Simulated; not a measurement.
# SrIrO3, PBE with spin-orbit coupling: a self-consistent calculation at fixed positions

Program: an electronic-structure code (development build), plane waves with its own PAW datasets. The cell is a known structure type with other elements put in, at an estimated volume. It was generated, and needn't be a real material.

## Input

Lengths are in Å, energies in eV and positions fractional. Keys for the starting density, mixing and convergence are left out.

```yaml
crystal:
  lattice:
    - [3.847048, 0.0, 0.0]
    - [0.0, 3.847048, 0.0]
    - [0.0, 0.0, 3.847048]
  atoms:
    - { symbol: Sr, position: [0.0, 0.0, 0.0] }
    - { symbol: Ir, position: [0.5, 0.5, 0.5], spin: 1, spin_axis: [0.0, 0.0, 1.0] }
    - { symbol: O, position: [0.0, 0.5, 0.5] }
    - { symbol: O, position: [0.5, 0.0, 0.5] }
    - { symbol: O, position: [0.5, 0.5, 0.0] }
kpoints:
  mp_grid: { grid: [5, 5, 5], shift: [0.0, 0.0, 0.0] }
magnetization:
  noncollinear: true
  spin_orbit: true
scf:
  occupations: { method: fermi_dirac }
hamiltonian:
  pseudopotentials: { kind: paw_fr }
  xc: pbe
basis:
  ecutwfc: 420
```

## Result

- Free energy: -17214.0219 eV per cell, -3442.8044 eV per atom (its zero depends on the PAW datasets)
- Energy extrapolated to zero smearing: -17213.9794 eV per cell
- Valence electrons: 45
- k-points at the start of the run: 18
- Spin: spinor wavefunctions, with every site's spin moment under 0.01 μB

Electrons near each atom are the smooth valence density's integral over a sphere (radii in Å: Sr 1.40, Ir 1.40, O 0.95). The spheres may overlap, only waves up to 11 Å⁻¹ are summed, and the values aren't ionic charges.

| Atom | Electrons |
|---|---|
| Sr 1 | 8.10 |
| Ir 2 | 17.07 |
| O 3 | 5.85 |
| O 4 | 5.85 |
| O 5 | 5.85 |

Long-wave Fourier components of the smooth valence density, as the integral over the cell of the density times exp(-iG·r), in electrons:

| h k l | d, Å | Re | Im |
|---|---|---|---|
| 0 0 1 | 3.847 | -10.9 | 0.00 |
| 0 1 0 | 3.847 | -10.9 | 0.00 |
| 1 0 0 | 3.847 | -10.9 | 0.00 |
| 0 1 1 | 2.720 | 8.70 | 0.00 |
| 0 1 -1 | 2.720 | 8.70 | 0.00 |
| 1 0 1 | 2.720 | 8.70 | 0.00 |
| 1 0 -1 | 2.720 | 8.70 | 0.00 |
| 1 1 0 | 2.720 | 8.70 | 0.00 |
| 1 -1 0 | 2.720 | 8.70 | 0.00 |
| 1 1 1 | 2.221 | 6.49 | 0.00 |
| 1 1 -1 | 2.221 | 6.49 | 0.00 |
| 1 -1 1 | 2.221 | 6.49 | 0.00 |
| 1 -1 -1 | 2.221 | 6.49 | 0.00 |
| 0 0 2 | 1.923 | 15.9 | 0.00 |

This state isn't known to be the ground state.
